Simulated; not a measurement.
# La4Se8V4O4, PBE: a self-consistent calculation at fixed positions

Program: an electronic-structure code (development build), plane waves with its own PAW datasets. The cell is a slab in vacuum. It was generated, and needn't be a real material.

## Input

Lengths are in Å, energies in eV and positions fractional. Keys for the starting density, mixing and convergence are left out.

```yaml
crystal:
  lattice:
    - [6.066955, 0.0, 0.0]
    - [-0.109981, 8.722726, 0.0]
    - [0.0, 0.0, 17.438223]
  atoms:
    - { symbol: La, position: [0.390086, 0.806639, 0.085759] }
    - { symbol: La, position: [0.196701, 0.824634, 0.307068] }
    - { symbol: La, position: [0.383499, 0.204647, 0.204198] }
    - { symbol: La, position: [0.183425, 0.223497, 0.426974] }
    - { symbol: Se, position: [0.893967, 0.809429, 0.020955] }
    - { symbol: Se, position: [0.703947, 0.812429, 0.241126] }
    - { symbol: Se, position: [0.050339, 0.199087, 0.038561] }
    - { symbol: Se, position: [0.876382, 0.21494, 0.259828] }
    - { symbol: Se, position: [0.132288, 0.554468, 0.169426] }
    - { symbol: Se, position: [0.962054, 0.564801, 0.39713] }
    - { symbol: Se, position: [0.630506, 0.467269, 0.110641] }
    - { symbol: Se, position: [0.447028, 0.479927, 0.332603] }
    - { symbol: V, position: [0.874384, 0.007934, 0.141709] }
    - { symbol: V, position: [0.702081, 0.028646, 0.362853] }
    - { symbol: V, position: [0.976894, 0.501331, 0.027769] }
    - { symbol: V, position: [0.795388, 0.507838, 0.255677] }
    - { symbol: O, position: [0.179441, 0.951805, 0.177983] }
    - { symbol: O, position: [0.006125, 0.961265, 0.399723] }
    - { symbol: O, position: [0.585078, 0.059645, 0.105294] }
    - { symbol: O, position: [0.397607, 0.085513, 0.328478] }
kpoints:
  mp_grid: { grid: [3, 2, 1], shift: [0.5, 0.5, 0.0] }
magnetization:
  spin_polarized: false
scf:
  occupations: { method: fermi_dirac }
  lower_state_search: "off"
hamiltonian:
  pseudopotentials: { kind: paw }
  xc: pbe
basis:
  ecutwfc: 420
```

## Result

- Free energy: -82688.9191 eV per cell, -4134.4460 eV per atom (its zero depends on the PAW datasets)
- Energy extrapolated to zero smearing: -82688.4331 eV per cell
- Valence electrons: 248
- k-points at the start of the run: 3
- Spin: not polarised

Electrons near each atom are the smooth valence density's integral over a sphere (radii in Å: La 1.40, Se 1.40, V 1.40, O 0.95). The spheres may overlap, only waves up to 11 Å⁻¹ are summed, and the values aren't ionic charges.

| Atom | Electrons |
|---|---|
| La 1 | 8.12 |
| La 2 | 8.16 |
| La 3 | 8.15 |
| La 4 | 8.10 |
| Se 5 | 14.94 |
| Se 6 | 15.04 |
| Se 7 | 14.87 |
| Se 8 | 15.07 |
| Se 9 | 15.01 |
| Se 10 | 14.90 |
| Se 11 | 14.96 |
| Se 12 | 14.96 |
| V 13 | 12.23 |
| V 14 | 12.00 |
| V 15 | 11.73 |
| V 16 | 11.93 |
| O 17 | 5.65 |
| O 18 | 5.59 |
| O 19 | 5.59 |
| O 20 | 5.65 |

Long-wave Fourier components of the smooth valence density, as its integral over the cell times exp(-iG·r), in electrons:

| h k l | d, Å | Re | Im |
|---|---|---|---|
| 0 0 1 | 17.438 | 40.7 | -167 |
| 0 1 0 | 8.723 | -5.55 | 0.00 |
| 0 0 2 | 8.719 | -24.5 | -13.6 |
| 0 1 1 | 7.801 | -1.80 | 11.6 |
| 0 1 -1 | 7.801 | 1.03 | 4.50 |
| 0 1 2 | 6.167 | 3.62 | 0.70 |
| 0 1 -2 | 6.167 | -3.91 | 1.88 |
| 1 0 0 | 6.066 | 43.0 | 27.1 |
| 0 0 3 | 5.813 | 31.5 | -33.2 |
| 1 0 1 | 5.730 | 38.9 | -0.69 |
| 1 0 -1 | 5.730 | -2.37 | 23.3 |
| 1 -1 0 | 5.010 | 7.54 | 1.24 |
| 1 0 2 | 4.980 | 33.6 | -13.0 |
| 1 0 -2 | 4.980 | 24.7 | -8.82 |

This state isn't known to be the ground state.
